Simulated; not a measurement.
# Te4Au2Cl2, a composed functional: a self-consistent calculation at fixed positions

Program: an electronic-structure code (development build), plane waves with its own PAW datasets. The cell is strained, with displaced atoms. It was generated, and needn't be a real material.

## Input

Lengths are in Å, energies in eV and positions fractional. Keys for the starting density, mixing and convergence are left out.

```yaml
crystal:
  lattice:
    - [4.011652, -0.001513, 0.035165]
    - [2.008059, -5.945712, -0.05067]
    - [-0.076743, -0.100915, -8.852752]
  atoms:
    - { symbol: Te, position: [0.653566, 0.762804, 0.937193] }
    - { symbol: Te, position: [0.356266, 0.189547, 0.446184] }
    - { symbol: Te, position: [0.375929, 0.221931, 0.048003] }
    - { symbol: Te, position: [0.644386, 0.793376, 0.554394] }
    - { symbol: Au, position: [0.142159, 0.811813, 0.755169] }
    - { symbol: Au, position: [0.921291, 0.178907, 0.262056] }
    - { symbol: Cl, position: [0.887742, 0.315554, 0.758081] }
    - { symbol: Cl, position: [0.138145, 0.685864, 0.223158] }
kpoints:
  mp_grid: { grid: [5, 3, 2], shift: [0.5, 0.0, 0.0] }
magnetization:
  spin_polarized: false
scf:
  occupations: { method: cold, width: 0.1965 }
  lower_state_search: "off"
hamiltonian:
  pseudopotentials: { kind: paw }
  xc: { exchange: slater, correlation: lda }
basis:
  ecutwfc: 420
```

## Result

- Free energy: -55127.8534 eV per cell, -6890.9817 eV per atom (its zero depends on the PAW datasets)
- Energy extrapolated to zero smearing: -55127.8534 eV per cell
- Valence electrons: 116
- k-points at the start of the run: 16
- Spin: not polarised

Electrons near each atom are the smooth valence density's integral over a sphere (radii in Å: Te 1.40, Au 1.40, Cl 1.28). The spheres may overlap, only waves up to 11 Å⁻¹ are summed, and the values aren't ionic charges.

| Atom | Electrons |
|---|---|
| Te 1 | 14.08 |
| Te 2 | 14.29 |
| Te 3 | 13.97 |
| Te 4 | 14.17 |
| Au 5 | 18.01 |
| Au 6 | 18.00 |
| Cl 7 | 6.11 |
| Cl 8 | 6.10 |

Long-wave Fourier components of the smooth valence density, as its integral over the cell times exp(-iG·r), in electrons:

| h k l | d, Å | Re | Im |
|---|---|---|---|
| 0 0 1 | 8.850 | 0.54 | 1.45 |
| 0 1 0 | 5.944 | 20.8 | 1.04 |
| 0 1 1 | 4.987 | -40.6 | -0.08 |
| 0 1 -1 | 4.883 | 29.6 | 3.04 |
| 0 0 2 | 4.425 | -2.60 | 3.70 |
| 1 1 0 | 3.802 | -11.7 | -4.75 |
| 1 0 0 | 3.800 | -0.67 | -3.41 |
| 0 1 2 | 3.589 | 2.01 | 0.63 |
| 1 0 -1 | 3.522 | 0.08 | 2.59 |
| 0 1 -2 | 3.511 | -1.86 | -2.94 |
| 1 1 -1 | 3.505 | -0.28 | 2.50 |
| 1 1 1 | 3.482 | 4.41 | 3.51 |
| 1 0 1 | 3.462 | -0.73 | -3.18 |
| 0 2 0 | 2.972 | -52.8 | -4.15 |

This state isn't known to be the ground state.
